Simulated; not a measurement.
# Li4S2O8, a composed functional: a self-consistent calculation at fixed positions

Program: an electronic-structure code (development build), plane waves with its own PAW datasets. The cell is strained, with displaced atoms. It was generated, and needn't be a real material.

## Input

Lengths are in Å, energies in eV and positions fractional. Keys for the starting density, mixing and convergence are left out.

```yaml
crystal:
  lattice:
    - [2.651878, 3.979359, 0.02614]
    - [2.670963, -3.99222, -0.024173]
    - [-0.002218, -0.038242, -6.03274]
  atoms:
    - { symbol: Li, position: [0.502235, 0.497752, 0.000264] }
    - { symbol: Li, position: [0.497777, 0.505108, 0.495578] }
    - { symbol: Li, position: [0.192858, 0.807534, 0.748657] }
    - { symbol: Li, position: [0.80465, 0.19897, 0.249301] }
    - { symbol: S, position: [0.856745, 0.144114, 0.74796] }
    - { symbol: S, position: [0.136434, 0.848347, 0.247413] }
    - { symbol: O, position: [0.24085, 0.756109, 0.446763] }
    - { symbol: O, position: [0.752511, 0.236765, 0.942714] }
    - { symbol: O, position: [0.750615, 0.24255, 0.561434] }
    - { symbol: O, position: [0.248236, 0.75254, 0.057891] }
    - { symbol: O, position: [0.738713, 0.816373, 0.756551] }
    - { symbol: O, position: [0.26077, 0.186027, 0.248428] }
    - { symbol: O, position: [0.807182, 0.729074, 0.245744] }
    - { symbol: O, position: [0.184252, 0.264799, 0.745937] }
kpoints:
  mp_grid: { grid: [4, 4, 3], shift: [0.5, 0.5, 0.5] }
magnetization:
  spin_polarized: false
scf:
  occupations: { method: fermi_dirac, width: 0.0297 }
  lower_state_search: "off"
hamiltonian:
  pseudopotentials: { kind: paw }
  xc: { exchange: r2scan, correlation: pbesol }
basis:
  ecutwfc: 500
```

## Result

- Free energy: -7205.3150 eV per cell, -514.6654 eV per atom (its zero depends on the PAW datasets)
- Energy extrapolated to zero smearing: -7205.3150 eV per cell
- Valence electrons: 72
- k-points at the start of the run: 24
- Spin: not polarised

Electrons near each atom are the smooth valence density's integral over a sphere (radii in Å: Li 1.40, S 1.32, O 0.95). The spheres may overlap, only waves up to 11 Å⁻¹ are summed, and the values aren't ionic charges.

| Atom | Electrons |
|---|---|
| Li 1 | 3.25 |
| Li 2 | 3.19 |
| Li 3 | 3.39 |
| Li 4 | 3.32 |
| S 5 | 11.34 |
| S 6 | 10.80 |
| O 7 | 6.12 |
| O 8 | 6.14 |
| O 9 | 6.19 |
| O 10 | 6.12 |
| O 11 | 6.07 |
| O 12 | 6.00 |
| O 13 | 6.06 |
| O 14 | 6.08 |

Long-wave Fourier components of the smooth valence density, as the integral over the cell of the density times exp(-iG·r), in electrons:

| h k l | d, Å | Re | Im |
|---|---|---|---|
| 0 0 1 | 6.032 | 0.32 | 0.20 |
| 0 1 0 | 4.436 | 5.43 | 0.03 |
| 1 0 0 | 4.417 | 5.45 | 0.23 |
| 1 -1 0 | 3.986 | -2.91 | 0.25 |
| 0 1 1 | 3.585 | 8.77 | 0.90 |
| 1 0 -1 | 3.577 | 8.24 | 0.37 |
| 0 1 -1 | 3.563 | -8.40 | -0.40 |
| 1 0 1 | 3.551 | -8.55 | 0.69 |
| 1 -1 -1 | 3.345 | 12.3 | 0.55 |
| 1 -1 1 | 3.306 | -11.7 | 0.03 |
| 0 0 2 | 3.016 | -8.71 | -0.66 |
| 1 1 0 | 2.661 | 11.2 | 0.28 |
| 0 1 2 | 2.502 | -8.43 | 0.44 |
| 1 0 -2 | 2.500 | -8.26 | -0.16 |

This state isn't known to be the ground state.
